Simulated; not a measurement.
# Br6Se2, PBE: a self-consistent calculation at fixed positions

Program: an electronic-structure code (development build), plane waves with its own PAW datasets. The cell is a known structure type with other elements put in, then strained and with its atoms displaced. It was generated, and needn't be a real material.

## Input

Lengths are in Å, energies in eV and positions fractional. Keys for the starting density, mixing and convergence are left out.

```yaml
crystal:
  lattice:
    - [3.059188, 5.414957, 0.099623]
    - [3.182375, -5.486144, -0.01859]
    - [1.951968, -0.090618, -6.042226]
  atoms:
    - { symbol: Br, position: [0.458711, 0.103356, 0.250501] }
    - { symbol: Br, position: [0.942695, 0.588733, 0.761287] }
    - { symbol: Br, position: [0.586699, 0.939517, 0.769255] }
    - { symbol: Br, position: [0.095536, 0.416935, 0.193649] }
    - { symbol: Br, position: [0.214768, 0.203857, 0.743896] }
    - { symbol: Br, position: [0.761919, 0.800964, 0.241351] }
    - { symbol: Se, position: [0.169822, 0.897934, 0.005262] }
    - { symbol: Se, position: [0.810833, 0.195499, 0.994668] }
kpoints:
  mp_grid: { grid: [4, 4, 3], shift: [0.0, 0.0, 0.5] }
magnetization:
  spin_polarized: false
scf:
  occupations: { method: fermi_dirac }
  lower_state_search: "off"
hamiltonian:
  pseudopotentials: { kind: paw }
  xc: pbe
basis:
  ecutwfc: 420
```

## Result

- Free energy: -27633.2491 eV per cell, -3454.1561 eV per atom (its zero depends on the PAW datasets)
- Energy extrapolated to zero smearing: -27633.1550 eV per cell
- Valence electrons: 74
- k-points at the start of the run: 26
- Spin: not polarised

Electrons near each atom are the smooth valence density's integral over a sphere (radii in Å: Br 1.40, Se 1.40). The spheres may overlap, only waves up to 11 Å⁻¹ are summed, and the values aren't ionic charges.

| Atom | Electrons |
|---|---|
| Br 1 | 6.20 |
| Br 2 | 6.16 |
| Br 3 | 6.16 |
| Br 4 | 6.18 |
| Br 5 | 6.20 |
| Br 6 | 6.12 |
| Se 7 | 15.16 |
| Se 8 | 15.38 |

Long-wave Fourier components of the smooth valence density, as its integral over the cell times exp(-iG·r), in electrons:

| h k l | d, Å | Re | Im |
|---|---|---|---|
| 0 0 1 | 6.066 | 31.5 | 0.28 |
| 1 -1 0 | 5.449 | -13.8 | -2.94 |
| 0 1 0 | 5.265 | 18.7 | -5.74 |
| 1 0 0 | 5.199 | 12.9 | 1.14 |
| 0 1 1 | 4.648 | 14.1 | -4.30 |
| 1 0 1 | 4.538 | 13.0 | 2.32 |
| 1 -1 -1 | 4.099 | -13.0 | -1.51 |
| 1 -1 1 | 4.009 | -11.1 | -3.51 |
| 1 0 -1 | 3.540 | 10.5 | -1.02 |
| 0 1 -1 | 3.530 | 12.1 | -4.02 |
| 1 -2 0 | 3.123 | -15.4 | -12.9 |
| 2 -1 0 | 3.082 | -19.0 | -8.76 |
| 1 1 1 | 3.056 | 21.7 | -4.67 |
| 0 0 2 | 3.033 | 5.15 | -1.23 |

This state isn't known to be the ground state.
